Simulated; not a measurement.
# Tb3InNAg3SI, PBE: a self-consistent calculation at fixed positions

Program: an electronic-structure code (development build), plane waves with its own PAW datasets. The cell is a stack of two films. It was generated, and needn't be a real material.

## Input

Lengths are in Å, energies in eV and positions fractional. Keys for the starting density, mixing and convergence are left out.

```yaml
crystal:
  lattice:
    - [4.762265, -0.032515, -0.078264]
    - [0.032515, -4.98926, -0.031631]
    - [-0.172255, 0.069619, 10.643419]
  atoms:
    - { symbol: Tb, position: [0.60955, 0.853769, 0.087508], spin: 6.0 }
    - { symbol: Tb, position: [0.547915, 0.366747, 0.327851], spin: 6.0 }
    - { symbol: Tb, position: [0.124692, 0.815827, 0.330528], spin: 6.0 }
    - { symbol: In, position: [0.088913, 0.367437, 0.133001] }
    - { symbol: "N", position: [0.617791, 0.799121, 0.337873] }
    - { symbol: Ag, position: [0.999329, 0.497376, 0.813685] }
    - { symbol: Ag, position: [0.984204, 0.986389, 0.597522] }
    - { symbol: Ag, position: [0.520949, 0.51484, 0.603809] }
    - { symbol: S, position: [0.984127, 0.507786, 0.60908] }
    - { symbol: I, position: [0.444397, 0.068038, 0.819729] }
kpoints:
  mp_grid: { grid: [4, 4, 2], shift: [0.5, 0.0, 0.0] }
magnetization:
  spin_polarized: true
scf:
  occupations: { method: fermi_dirac }
hamiltonian:
  pseudopotentials: { kind: paw }
  xc: pbe
basis:
  ecutwfc: 420
```

## Result

- Free energy: -67001.5944 eV per cell, -6700.1594 eV per atom (its zero depends on the PAW datasets)
- Energy extrapolated to zero smearing: -67001.2900 eV per cell
- Valence electrons: 155
- k-points at the start of the run: 16
- Spin: collinear
- Total spin moment of the cell: about 17.7 μB

Electrons near each atom are the smooth valence density's integral over a sphere (radii in Å: Tb 1.40, In 1.40, N 1.02, Ag 1.40, S 1.32, I 1.40). The spheres may overlap, only waves up to 11 Å⁻¹ are summed, and the values aren't ionic charges. The spin moments are the program's own, from other spheres that don't overlap.

| Atom | Electrons | Spin moment, μB |
|---|---|---|
| Tb 1 | 16.65 | 5.66 |
| Tb 2 | 16.92 | 5.68 |
| Tb 3 | 16.86 | 5.73 |
| In 4 | 11.55 | -0.01 |
| N 5 | 4.77 | -0.01 |
| Ag 6 | 18.13 | 0.00 |
| Ag 7 | 18.04 | 0.00 |
| Ag 8 | 18.17 | 0.00 |
| S 9 | 5.74 | 0.00 |
| I 10 | 15.10 | -0.01 |

Long-wave Fourier components of the smooth valence density, as its integral over the cell times exp(-iG·r), in electrons:

| h k l | d, Å | Re | Im |
|---|---|---|---|
| 0 0 1 | 10.639 | -15.9 | 2.22 |
| 0 0 2 | 5.319 | -22.9 | -7.52 |
| 0 1 0 | 4.989 | -8.62 | 8.44 |
| 1 0 0 | 4.760 | -2.25 | 0.44 |
| 0 1 -1 | 4.539 | -3.75 | 0.27 |
| 0 1 1 | 4.495 | 15.6 | -7.32 |
| 1 0 -1 | 4.399 | -3.24 | -10.3 |
| 1 0 1 | 4.293 | -3.53 | 11.4 |
| 0 1 -2 | 3.662 | 5.59 | 8.08 |
| 0 1 2 | 3.616 | 13.0 | 5.48 |
| 1 0 -2 | 3.606 | -14.4 | 14.2 |
| 0 0 3 | 3.546 | 7.81 | 5.24 |
| 1 0 2 | 3.491 | 8.19 | 4.60 |
| 1 1 0 | 3.466 | -2.36 | 3.90 |

This state isn't known to be the ground state. An open f shell has many self-consistent states, and a run often ends in a higher one.
